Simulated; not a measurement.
# LuPd, PBE: a self-consistent calculation at fixed positions

Program: an electronic-structure code (development build), plane waves with its own PAW datasets. The cell is a known structure type with other elements put in, then strained and with its atoms displaced. It was generated, and needn't be a real material.

## Input

Lengths are in Å, energies in eV and positions fractional. Keys for the starting density, mixing and convergence are left out.

```yaml
crystal:
  lattice:
    - [3.345297, 0.12234, 0.014522]
    - [0.12234, 3.448574, -0.043011]
    - [0.014522, -0.043011, 3.274199]
  atoms:
    - { symbol: Lu, position: [0.014139, 0.956797, 0.00235] }
    - { symbol: Pd, position: [0.51565, 0.497541, 0.485702] }
kpoints:
  mp_grid: { grid: [5, 5, 6], shift: [0.0, 0.5, 0.0] }
magnetization:
  spin_polarized: false
scf:
  occupations: { method: fermi_dirac }
  lower_state_search: "off"
hamiltonian:
  pseudopotentials: { kind: paw }
  xc: pbe
basis:
  ecutwfc: 420
```

## Result

- Free energy: -21706.9257 eV per cell, -10853.4629 eV per atom (its zero depends on the PAW datasets)
- Energy extrapolated to zero smearing: -21706.9071 eV per cell
- Valence electrons: 43
- k-points at the start of the run: 76
- Spin: not polarised

Electrons near each atom are the smooth valence density's integral over a sphere (radii in Å: Lu 1.40, Pd 1.40). The spheres may overlap, only waves up to 11 Å⁻¹ are summed, and the values aren't ionic charges.

| Atom | Electrons |
|---|---|
| Lu 1 | 23.02 |
| Pd 2 | 17.44 |

Long-wave Fourier components of the smooth valence density, as its integral over the cell times exp(-iG·r), in electrons:

| h k l | d, Å | Re | Im |
|---|---|---|---|
| 0 1 0 | 3.441 | 4.94 | 4.79 |
| 1 0 0 | 3.339 | 5.57 | -0.38 |
| 0 0 1 | 3.273 | 5.61 | -1.39 |
| 1 1 0 | 2.487 | 24.6 | 1.94 |
| 0 1 -1 | 2.403 | 23.5 | 3.47 |
| 1 0 1 | 2.349 | 23.6 | -1.57 |
| 0 1 1 | 2.341 | 23.1 | 4.63 |
| 1 0 -1 | 2.326 | 23.2 | -2.75 |
| 1 -1 0 | 2.314 | 22.3 | -6.06 |
| 1 1 -1 | 1.991 | 5.16 | 3.70 |
| 1 1 1 | 1.970 | 5.09 | 2.02 |
| 1 -1 1 | 1.912 | 4.38 | -4.23 |
| 1 -1 -1 | 1.868 | 4.60 | -2.63 |
| 0 2 0 | 1.720 | 14.7 | 5.58 |

This state isn't known to be the ground state.
